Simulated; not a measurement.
# La2H3, PBE: a self-consistent calculation at fixed positions

Program: an electronic-structure code (development build), plane waves with its own PAW datasets. The cell is a crystal's, with a point defect. It was generated, and needn't be a real material.

## Input

Lengths are in Å, energies in eV and positions fractional. Keys for the starting density, mixing and convergence are left out.

```yaml
crystal:
  lattice:
    - [-2.878806, 5.703793, 2.849626]
    - [2.877876, -0.009106, 2.866908]
    - [2.867655, 2.845764, 0.001114]
  atoms:
    - { symbol: La, position: [0.004142, 0.014801, 0.981031] }
    - { symbol: La, position: [0.498631, 0.503302, 0.012885] }
    - { symbol: H, position: [0.633869, 0.861086, 0.267088] }
    - { symbol: H, position: [0.376065, 0.155917, 0.726397] }
    - { symbol: H, position: [0.862349, 0.58954, 0.777929] }
kpoints:
  mp_grid: { grid: [3, 5, 6], shift: [0.0, 0.5, 0.5] }
magnetization:
  spin_polarized: false
scf:
  occupations: { method: gaussian, width: 0.126 }
  lower_state_search: "off"
hamiltonian:
  pseudopotentials: { kind: paw }
  xc: pbe
basis:
  ecutwfc: 420
```

## Result

- Free energy: -12550.2111 eV per cell, -2510.0422 eV per atom (its zero depends on the PAW datasets)
- Energy extrapolated to zero smearing: -12550.1971 eV per cell
- Valence electrons: 25
- k-points at the start of the run: 45
- Spin: not polarised

Electrons near each atom are the smooth valence density's integral over a sphere (radii in Å: La 1.40, H 0.66). The spheres may overlap, only waves up to 11 Å⁻¹ are summed, and the values aren't ionic charges.

| Atom | Electrons |
|---|---|
| La 1 | 8.15 |
| La 2 | 8.15 |
| H 3 | 0.66 |
| H 4 | 0.66 |
| H 5 | 0.65 |

Long-wave Fourier components of the smooth valence density, as its integral over the cell times exp(-iG·r), in electrons:

| h k l | d, Å | Re | Im |
|---|---|---|---|
| 1 0 0 | 6.604 | -0.70 | 0.47 |
| 0 1 1 | 3.460 | 0.64 | -0.05 |
| 0 1 0 | 3.459 | 0.25 | 0.05 |
| 1 0 1 | 3.440 | 0.80 | 1.46 |
| 1 -1 0 | 3.316 | 9.36 | -0.36 |
| 2 0 0 | 3.302 | 8.95 | 0.64 |
| 1 1 1 | 3.301 | 9.25 | -1.23 |
| 0 0 1 | 3.300 | 9.03 | 0.96 |
| 1 -1 -1 | 2.873 | 5.22 | 0.19 |
| 1 1 0 | 2.862 | 5.24 | -0.59 |
| 2 0 1 | 2.851 | 5.16 | 0.08 |
| 2 -1 0 | 2.634 | -0.71 | -0.48 |
| 1 0 -1 | 2.626 | -0.31 | -0.99 |
| 2 1 1 | 2.619 | -0.43 | -0.07 |

This state isn't known to be the ground state.
